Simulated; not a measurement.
# RbH, PBE: a self-consistent calculation at fixed positions

Program: an electronic-structure code (development build), plane waves with its own PAW datasets. The cell matches entry 9008709 of the Crystallography Open Database, at 0.985 times its volume per atom.

## Input

Lengths are in Å, energies in eV and positions fractional. Keys for the starting density, mixing and convergence are left out.

```yaml
crystal:
  lattice:
    - [0.0, 3.003314, 3.003314]
    - [3.003314, 0.0, 3.003314]
    - [3.003314, 3.003314, 0.0]
  atoms:
    - { symbol: Rb, position: [0.0, 0.0, 0.0] }
    - { symbol: H, position: [0.5, 0.5, 0.5] }
kpoints:
  mp_grid: { grid: [5, 5, 5], shift: [0.0, 0.0, 0.0] }
magnetization:
  spin_polarized: false
scf:
  occupations: { method: fermi_dirac }
  lower_state_search: "off"
hamiltonian:
  pseudopotentials: { kind: paw }
  xc: pbe
basis:
  ecutwfc: 420
```

## Result

- Free energy: -3283.5412 eV per cell, -1641.7706 eV per atom (its zero depends on the PAW datasets)
- Energy extrapolated to zero smearing: -3283.5412 eV per cell
- Valence electrons: 10
- k-points at the start of the run: 10
- Spin: not polarised

Electrons near each atom are the smooth valence density's integral over a sphere (radii in Å: Rb 1.40, H 0.66). The spheres may overlap, only waves up to 11 Å⁻¹ are summed, and the values aren't ionic charges.

| Atom | Electrons |
|---|---|
| Rb 1 | 7.46 |
| H 2 | 0.60 |

Long-wave Fourier components of the smooth valence density, as its integral over the cell times exp(-iG·r), in electrons:

| h k l | d, Å | Re | Im |
|---|---|---|---|
| 0 0 1 | 3.468 | 3.97 | 0.00 |
| 0 1 0 | 3.468 | 3.97 | 0.00 |
| 1 0 0 | 3.468 | 3.97 | 0.00 |
| 1 1 1 | 3.468 | 3.97 | 0.00 |
| 0 1 1 | 3.003 | 5.06 | 0.00 |
| 1 0 1 | 3.003 | 5.06 | 0.00 |
| 1 1 0 | 3.003 | 5.06 | 0.00 |
| 0 1 -1 | 2.124 | 2.67 | 0.00 |
| 1 0 -1 | 2.124 | 2.67 | 0.00 |
| 1 1 2 | 2.124 | 2.67 | 0.00 |
| 1 2 1 | 2.124 | 2.67 | 0.00 |
| 1 -1 0 | 2.124 | 2.67 | 0.00 |
| 2 1 1 | 2.124 | 2.67 | 0.00 |
| 0 1 2 | 1.811 | 0.96 | 0.00 |

This state isn't known to be the ground state.
